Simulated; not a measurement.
# Ba2O6NH3, r2SCAN: a self-consistent calculation at fixed positions

Program: an electronic-structure code (development build), plane waves with its own PAW datasets. The cell is disordered. It was generated, and needn't be a real material.

## Input

Lengths are in Å, energies in eV and positions fractional. Keys for the starting density, mixing and convergence are left out.

```yaml
crystal:
  lattice:
    - [6.227906, 0.448837, -0.446074]
    - [0.475161, 5.445963, 0.131038]
    - [-1.406622, 0.735015, 5.26222]
  atoms:
    - { symbol: Ba, position: [0.348154, 0.870601, 0.780948] }
    - { symbol: Ba, position: [0.792685, 0.529337, 0.47742] }
    - { symbol: O, position: [0.218315, 0.331428, 0.391052] }
    - { symbol: O, position: [0.012287, 0.440992, 0.044419] }
    - { symbol: O, position: [0.292548, 0.722346, 0.281362] }
    - { symbol: "N", position: [0.599841, 0.198784, 0.098637] }
    - { symbol: O, position: [0.359467, 0.428517, 0.149589] }
    - { symbol: O, position: [0.147096, 0.084054, 0.141435] }
    - { symbol: O, position: [0.842849, 0.837414, 0.024678] }
    - { symbol: H, position: [0.690632, 0.035116, 0.40821] }
    - { symbol: H, position: [0.477312, 0.973856, 0.264013] }
    - { symbol: H, position: [0.916215, 0.059599, 0.772967] }
kpoints:
  mp_grid: { grid: [3, 4, 4], shift: [0.0, 0.0, 0.0] }
magnetization:
  spin_polarized: false
scf:
  occupations: { method: fermi_dirac }
  lower_state_search: "off"
hamiltonian:
  pseudopotentials: { kind: paw }
  xc: r2scan
basis:
  ecutwfc: 500
```

## Result

- Free energy: -15749.4203 eV per cell, -1312.4517 eV per atom (its zero depends on the PAW datasets)
- Energy extrapolated to zero smearing: -15749.2713 eV per cell
- Valence electrons: 64
- k-points at the start of the run: 26
- Spin: not polarised

Electrons near each atom are the smooth valence density's integral over a sphere (radii in Å: Ba 1.40, O 0.95, N 1.02, H 0.66). The spheres may overlap, only waves up to 11 Å⁻¹ are summed, and the values aren't ionic charges.

| Atom | Electrons |
|---|---|
| Ba 1 | 7.31 |
| Ba 2 | 7.30 |
| O 3 | 5.32 |
| O 4 | 5.27 |
| O 5 | 5.35 |
| N 6 | 4.28 |
| O 7 | 5.32 |
| O 8 | 5.26 |
| O 9 | 5.29 |
| H 10 | 0.51 |
| H 11 | 0.46 |
| H 12 | 0.48 |

Long-wave Fourier components of the smooth valence density, as its integral over the cell times exp(-iG·r), in electrons:

| h k l | d, Å | Re | Im |
|---|---|---|---|
| 1 0 0 | 5.812 | 1.89 | -10.4 |
| 0 1 0 | 5.298 | -4.01 | -0.20 |
| 0 0 1 | 5.120 | 9.83 | -17.3 |
| 1 0 -1 | 4.724 | 10.1 | -0.16 |
| 1 1 0 | 4.404 | -5.21 | -1.89 |
| 0 1 1 | 4.103 | -0.25 | 5.75 |
| 1 -1 0 | 3.560 | 0.07 | 1.19 |
| 1 -1 -1 | 3.541 | -1.62 | 6.68 |
| 1 1 -1 | 3.511 | -6.17 | 7.05 |
| 0 1 -1 | 3.368 | 11.1 | -6.49 |
| 1 0 1 | 3.320 | -4.38 | 0.05 |
| 1 1 1 | 3.190 | 6.01 | 6.39 |
| 2 0 -1 | 3.006 | 12.4 | -4.56 |
| 2 0 0 | 2.906 | -9.52 | 6.12 |

This state isn't known to be the ground state.
